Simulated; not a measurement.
# HCa, PBE: a self-consistent calculation at fixed positions

Program: an electronic-structure code (development build), plane waves with its own PAW datasets. The cell is a known structure type with other elements put in, at an estimated volume. It was generated, and needn't be a real material.

## Input

Lengths are in Å, energies in eV and positions fractional. Keys for the starting density, mixing and convergence are left out.

```yaml
crystal:
  lattice:
    - [0.0, 2.737993, 2.737993]
    - [2.737993, 0.0, 2.737993]
    - [2.737993, 2.737993, 0.0]
  atoms:
    - { symbol: H, position: [0.0, 0.0, 0.0] }
    - { symbol: Ca, position: [0.5, 0.5, 0.5] }
kpoints:
  mp_grid: { grid: [6, 6, 6], shift: [0.0, 0.0, 0.0] }
magnetization:
  spin_polarized: false
scf:
  occupations: { method: cold, width: 0.0361 }
  lower_state_search: "off"
hamiltonian:
  pseudopotentials: { kind: paw }
  xc: pbe
basis:
  ecutwfc: 420
```

## Result

- Free energy: -1832.9831 eV per cell, -916.4916 eV per atom (its zero depends on the PAW datasets)
- Energy extrapolated to zero smearing: -1832.9824 eV per cell
- Valence electrons: 11
- k-points at the start of the run: 16
- Spin: not polarised

Electrons near each atom are the smooth valence density's integral over a sphere (radii in Å: H 0.66, Ca 1.40). The spheres may overlap, only waves up to 11 Å⁻¹ are summed, and the values aren't ionic charges.

| Atom | Electrons |
|---|---|
| H 1 | 0.57 |
| Ca 2 | 8.38 |

Long-wave Fourier components of the smooth valence density, as its integral over the cell times exp(-iG·r), in electrons:

| h k l | d, Å | Re | Im |
|---|---|---|---|
| 0 1 0 | 3.162 | -5.06 | 0.00 |
| 1 0 0 | 3.162 | -5.06 | 0.00 |
| 1 1 1 | 3.162 | -5.06 | 0.00 |
| 0 0 1 | 3.162 | -5.06 | 0.00 |
| 0 1 1 | 2.738 | 5.84 | 0.00 |
| 1 0 1 | 2.738 | 5.84 | 0.00 |
| 1 1 0 | 2.738 | 5.84 | 0.00 |
| 1 2 1 | 1.936 | 3.82 | 0.00 |
| 2 1 1 | 1.936 | 3.82 | 0.00 |
| 0 1 -1 | 1.936 | 3.82 | 0.00 |
| 1 0 -1 | 1.936 | 3.82 | 0.00 |
| 1 1 2 | 1.936 | 3.82 | 0.00 |
| 1 -1 0 | 1.936 | 3.82 | 0.00 |
| 0 1 2 | 1.651 | -2.27 | 0.00 |

This state isn't known to be the ground state.
